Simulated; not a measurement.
# PbTiO3, a composed functional: a self-consistent calculation at fixed positions

Program: an electronic-structure code (development build), plane waves with its own PAW datasets. The cell matches entry 2107528 of the Crystallography Open Database, at 0.995 times its volume per atom.

## Input

Lengths are in Å, energies in eV and positions fractional. Keys for the starting density, mixing and convergence are left out.

```yaml
crystal:
  lattice:
    - [3.943613, 0.0, 0.0]
    - [0.0, 3.943613, 0.0]
    - [0.0, 0.0, 4.009301]
  atoms:
    - { symbol: Pb, position: [0.0, 0.0, 0.0] }
    - { symbol: Ti, position: [0.5, 0.5, 0.523], spin: 1.0 }
    - { symbol: O, position: [0.5, 0.5, 0.061] }
    - { symbol: O, position: [0.5, 0.0, 0.563] }
    - { symbol: O, position: [0.0, 0.5, 0.563] }
kpoints:
  mp_grid: { grid: [3, 3, 3], shift: [0, 0, 0] }
magnetization:
  spin_polarized: true
scf:
  occupations: { method: fermi_dirac }
hamiltonian:
  pseudopotentials: { kind: paw }
  xc: { preset: r2scan0, exx: 0.142 }
basis:
  ecutwfc: 500
```

## Result

The hybrid ran on the mesh above. Its free energy and density were then corrected to a 5×5×5 mesh, by adding the change that an r2SCAN run showed between the two meshes.

- Free energy: -16132.7264 eV per cell, -3226.5453 eV per atom (its zero depends on the PAW datasets)
- Valence electrons: 44
- k-points at the start of the run: 6
- Spin: collinear, with every site's spin moment under 0.01 μB

Electrons near each atom are the smooth valence density's integral over a sphere (radii in Å: Pb 1.40, Ti 1.40, O 0.95). The spheres may overlap, only waves up to 11 Å⁻¹ are summed, and the values aren't ionic charges.

| Atom | Electrons |
|---|---|
| Pb 1 | 11.76 |
| Ti 2 | 11.79 |
| O 3 | 5.74 |
| O 4 | 5.75 |
| O 5 | 5.75 |

Long-wave Fourier components of the smooth valence density, as its integral over the cell times exp(-iG·r), in electrons:

| h k l | d, Å | Re | Im |
|---|---|---|---|
| 0 0 1 | 4.009 | -3.82 | 3.24 |
| 0 1 0 | 3.944 | -4.32 | 0.00 |
| 1 0 0 | 3.944 | -4.32 | 0.00 |
| 0 1 1 | 2.812 | 9.59 | 0.66 |
| 0 1 -1 | 2.812 | 9.59 | -0.66 |
| 1 0 1 | 2.812 | 9.59 | 0.66 |
| 1 0 -1 | 2.812 | 9.59 | -0.66 |
| 1 1 0 | 2.789 | 9.24 | 0.00 |
| 1 -1 0 | 2.789 | 9.24 | 0.00 |
| 1 1 1 | 2.289 | 9.90 | -3.39 |
| 1 1 -1 | 2.289 | 9.90 | 3.39 |
| 1 -1 1 | 2.289 | 9.90 | -3.39 |
| 1 -1 -1 | 2.289 | 9.90 | 3.39 |
| 0 0 2 | 2.005 | 15.4 | -7.89 |

This state isn't known to be the ground state. A hybrid can settle in a wrong state on a partly filled d or f shell, so these values are doubtful.
